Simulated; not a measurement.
# ScGa3, PBE: a self-consistent calculation at fixed positions

Program: an electronic-structure code (development build), plane waves with its own PAW datasets. The cell is strained, with displaced atoms. It was generated, and needn't be a real material.

## Input

Lengths are in Å, energies in eV and positions fractional. Keys for the starting density, mixing and convergence are left out.

```yaml
crystal:
  lattice:
    - [4.201091, 0.01229, 0.009054]
    - [0.01229, 4.223012, -0.021525]
    - [0.009054, -0.021525, 4.149743]
  atoms:
    - { symbol: Sc, position: [0.99951, 0.016378, 0.005031] }
    - { symbol: Ga, position: [0.022933, 0.506336, 0.484095] }
    - { symbol: Ga, position: [0.489899, 0.003271, 0.51001] }
    - { symbol: Ga, position: [0.502043, 0.506751, 0.997686] }
kpoints:
  mp_grid: { grid: [4, 4, 4], shift: [0.0, 0.5, 0.0] }
magnetization:
  spin_polarized: false
scf:
  occupations: { method: fermi_dirac }
  lower_state_search: "off"
hamiltonian:
  pseudopotentials: { kind: paw }
  xc: pbe
basis:
  ecutwfc: 420
```

## Result

- Free energy: -13486.7904 eV per cell, -3371.6976 eV per atom (its zero depends on the PAW datasets)
- Energy extrapolated to zero smearing: -13486.7590 eV per cell
- Valence electrons: 50
- k-points at the start of the run: 32
- Spin: not polarised

Electrons near each atom are the smooth valence density's integral over a sphere (radii in Å: Sc 1.40, Ga 1.40). The spheres may overlap, only waves up to 11 Å⁻¹ are summed, and the values aren't ionic charges.

| Atom | Electrons |
|---|---|
| Sc 1 | 9.52 |
| Ga 2 | 11.99 |
| Ga 3 | 11.99 |
| Ga 4 | 11.97 |

Long-wave Fourier components of the smooth valence density, as its integral over the cell times exp(-iG·r), in electrons:

| h k l | d, Å | Re | Im |
|---|---|---|---|
| 0 1 0 | 4.223 | -2.58 | -0.18 |
| 1 0 0 | 4.201 | -2.64 | -2.02 |
| 0 0 1 | 4.149 | -2.50 | -0.49 |
| 1 1 0 | 2.987 | -2.69 | 0.14 |
| 0 1 -1 | 2.975 | -2.89 | -1.57 |
| 1 -1 0 | 2.970 | -2.77 | 1.11 |
| 1 0 1 | 2.959 | -2.82 | 0.20 |
| 1 0 -1 | 2.946 | -2.63 | 3.77 |
| 0 1 1 | 2.945 | -2.86 | 0.71 |
| 1 1 -1 | 2.429 | 28.6 | -2.29 |
| 1 -1 1 | 2.427 | 29.0 | 0.86 |
| 1 1 1 | 2.420 | 28.8 | -1.81 |
| 1 -1 -1 | 2.403 | 28.5 | 0.37 |
| 0 2 0 | 2.111 | 25.8 | -2.36 |

This state isn't known to be the ground state.
